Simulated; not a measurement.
# Mg6Sb4, a composed functional: a self-consistent calculation at fixed positions

Program: an electronic-structure code (development build), plane waves with its own PAW datasets. The cell is strained, with displaced atoms. It was generated, and needn't be a real material.

## Input

Lengths are in Å, energies in eV and positions fractional. Keys for the starting density, mixing and convergence are left out.

```yaml
crystal:
  lattice:
    - [6.633146, 3.803114, -0.023638]
    - [-2.247373, 3.86603, 0.001041]
    - [-0.019509, -0.009363, 7.014794]
  atoms:
    - { symbol: Mg, position: [0.162663, 0.464554, 0.627694] }
    - { symbol: Mg, position: [0.664886, 0.003587, 0.631443] }
    - { symbol: Mg, position: [0.332173, 0.987232, 0.351992] }
    - { symbol: Mg, position: [0.836571, 0.520317, 0.367079] }
    - { symbol: Sb, position: [0.183469, 0.486433, 0.236956] }
    - { symbol: Sb, position: [0.656444, 0.975259, 0.236085] }
    - { symbol: Sb, position: [0.343323, 0.996365, 0.764622] }
    - { symbol: Sb, position: [0.840501, 0.489696, 0.769835] }
    - { symbol: Mg, position: [0.00149, 0.000852, 0.994327] }
    - { symbol: Mg, position: [0.496361, 0.488466, 0.987219] }
kpoints:
  mp_grid: { grid: [3, 4, 3], shift: [0.0, 0.0, 0.0] }
magnetization:
  spin_polarized: false
scf:
  occupations: { method: gaussian, width: 0.0476 }
  lower_state_search: "off"
hamiltonian:
  pseudopotentials: { kind: paw }
  xc: { exchange: { pbe: 0.14, rpbe: 0.86 }, correlation: pbe }
basis:
  ecutwfc: 420
```

## Result

- Free energy: -37527.7618 eV per cell, -3752.7762 eV per atom (its zero depends on the PAW datasets)
- Energy extrapolated to zero smearing: -37527.7618 eV per cell
- Valence electrons: 120
- k-points at the start of the run: 19
- Spin: not polarised

Electrons near each atom are the smooth valence density's integral over a sphere (radii in Å: Mg 1.40, Sb 1.40). The spheres may overlap, only waves up to 11 Å⁻¹ are summed, and the values aren't ionic charges.

| Atom | Electrons |
|---|---|
| Mg 1 | 9.06 |
| Mg 2 | 9.07 |
| Mg 3 | 9.16 |
| Mg 4 | 9.01 |
| Sb 5 | 13.40 |
| Sb 6 | 13.37 |
| Sb 7 | 13.37 |
| Sb 8 | 13.36 |
| Mg 9 | 8.72 |
| Mg 10 | 8.77 |

Long-wave Fourier components of the smooth valence density, as its integral over the cell times exp(-iG·r), in electrons:

| h k l | d, Å | Re | Im |
|---|---|---|---|
| 1 0 0 | 7.646 | -1.93 | -1.35 |
| 0 0 1 | 7.015 | -0.79 | 0.17 |
| 1 0 -1 | 5.185 | 1.22 | -1.69 |
| 1 0 1 | 5.153 | -2.31 | 1.03 |
| 0 1 0 | 4.472 | 0.19 | -0.62 |
| 1 -1 0 | 3.870 | -19.2 | 2.48 |
| 1 1 0 | 3.850 | -25.4 | -1.33 |
| 2 0 0 | 3.823 | -19.3 | 1.80 |
| 0 1 1 | 3.772 | 4.12 | -0.74 |
| 0 1 -1 | 3.770 | -3.56 | 0.10 |
| 0 0 2 | 3.507 | -28.5 | 2.39 |
| 1 -1 -1 | 3.394 | 7.26 | 0.75 |
| 1 -1 1 | 3.384 | 36.2 | -3.76 |
| 1 1 -1 | 3.379 | 9.52 | -1.89 |

This state isn't known to be the ground state.
